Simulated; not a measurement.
# Se4SnCdMn2, PBE with spin-orbit coupling: a self-consistent calculation at fixed positions

Program: an electronic-structure code (development build), plane waves with its own PAW datasets. The cell is a known structure type with other elements put in, at an estimated volume. It was generated, and needn't be a real material.

## Input

Lengths are in Å, energies in eV and positions fractional. Keys for the starting density, mixing and convergence are left out.

```yaml
crystal:
  lattice:
    - [0.0, 5.910765, 0.0]
    - [5.910765, 0.0, 0.0]
    - [2.955383, 2.955383, -5.777275]
  atoms:
    - { symbol: Se, position: [0.39975, 0.39975, 0.7247] }
    - { symbol: Se, position: [0.60025, 0.12445, 0.2753] }
    - { symbol: Se, position: [0.87555, 0.87555, 0.7247] }
    - { symbol: Se, position: [0.12445, 0.60025, 0.2753] }
    - { symbol: Sn, position: [0.5, 0.5, 0.0] }
    - { symbol: Cd, position: [0.0, 0.0, 0.0] }
    - { symbol: Mn, position: [0.75, 0.25, 0.5], spin: 4.5, spin_axis: [0.41446, 0.41446, -0.81021] }
    - { symbol: Mn, position: [0.25, 0.75, 0.5], spin: -4.5, spin_axis: [0.41446, 0.41446, -0.81021] }
kpoints:
  mp_grid: { grid: [4, 4, 3], shift: [0.0, 0.0, 0.0] }
magnetization:
  noncollinear: true
  spin_orbit: true
scf:
  occupations: { method: fermi_dirac }
hamiltonian:
  pseudopotentials: { kind: paw_fr }
  xc: pbe
basis:
  ecutwfc: 420
```

## Result

- Free energy: -43960.4637 eV per cell, -5495.0580 eV per atom (its zero depends on the PAW datasets)
- Energy extrapolated to zero smearing: -43960.4218 eV per cell
- Valence electrons: 128
- k-points at the start of the run: 30
- Spin: spinor wavefunctions
- Total spin moment of the cell: about (0.0, 0.0, 0.0) μB

Electrons near each atom are the smooth valence density's integral over a sphere (radii in Å: Se 1.40, Sn 1.40, Cd 1.40, Mn 1.40). The spheres may overlap, only waves up to 11 Å⁻¹ are summed, and the values aren't ionic charges. The spin moments are the program's own, under a smooth weight round each atom that overlaps its neighbours', so an atom can show some of a neighbour's spin and they needn't add up to the total.

| Atom | Electrons | Spin moment (x, y, z), μB |
|---|---|---|
| Se 1 | 15.20 | 0.00, 0.00, 0.00 |
| Se 2 | 15.20 | 0.00, 0.00, 0.00 |
| Se 3 | 15.20 | 0.00, 0.00, 0.00 |
| Se 4 | 15.20 | 0.00, 0.00, 0.00 |
| Sn 5 | 12.44 | 0.00, 0.00, 0.00 |
| Cd 6 | 18.70 | 0.00, 0.00, 0.00 |
| Mn 7 | 14.30 | 0.26, 0.27, -3.53 |
| Mn 8 | 14.30 | -0.27, -0.26, 3.53 |

Long-wave Fourier components of the smooth valence density, as its integral over the cell times exp(-iG·r), in electrons:

| h k l | d, Å | Re | Im |
|---|---|---|---|
| 0 0 1 | 5.777 | -6.38 | 0.00 |
| 0 1 1 | 5.262 | 3.18 | 0.00 |
| 1 0 1 | 5.262 | 3.18 | 0.00 |
| 0 1 0 | 5.262 | 3.18 | 0.00 |
| 1 0 0 | 5.262 | 3.18 | 0.00 |
| 1 -1 0 | 4.179 | 2.21 | 0.00 |
| 1 1 1 | 4.179 | 2.21 | 0.00 |
| 1 1 2 | 3.386 | 45.5 | -46.1 |
| 1 -1 1 | 3.386 | 45.5 | 46.1 |
| 1 -1 -1 | 3.386 | 45.5 | -46.1 |
| 1 1 0 | 3.386 | 45.5 | 46.1 |
| 0 1 2 | 3.227 | 8.42 | 0.00 |
| 1 0 2 | 3.227 | 8.42 | 0.00 |
| 0 1 -1 | 3.227 | 8.42 | 0.00 |

This state isn't known to be the ground state.
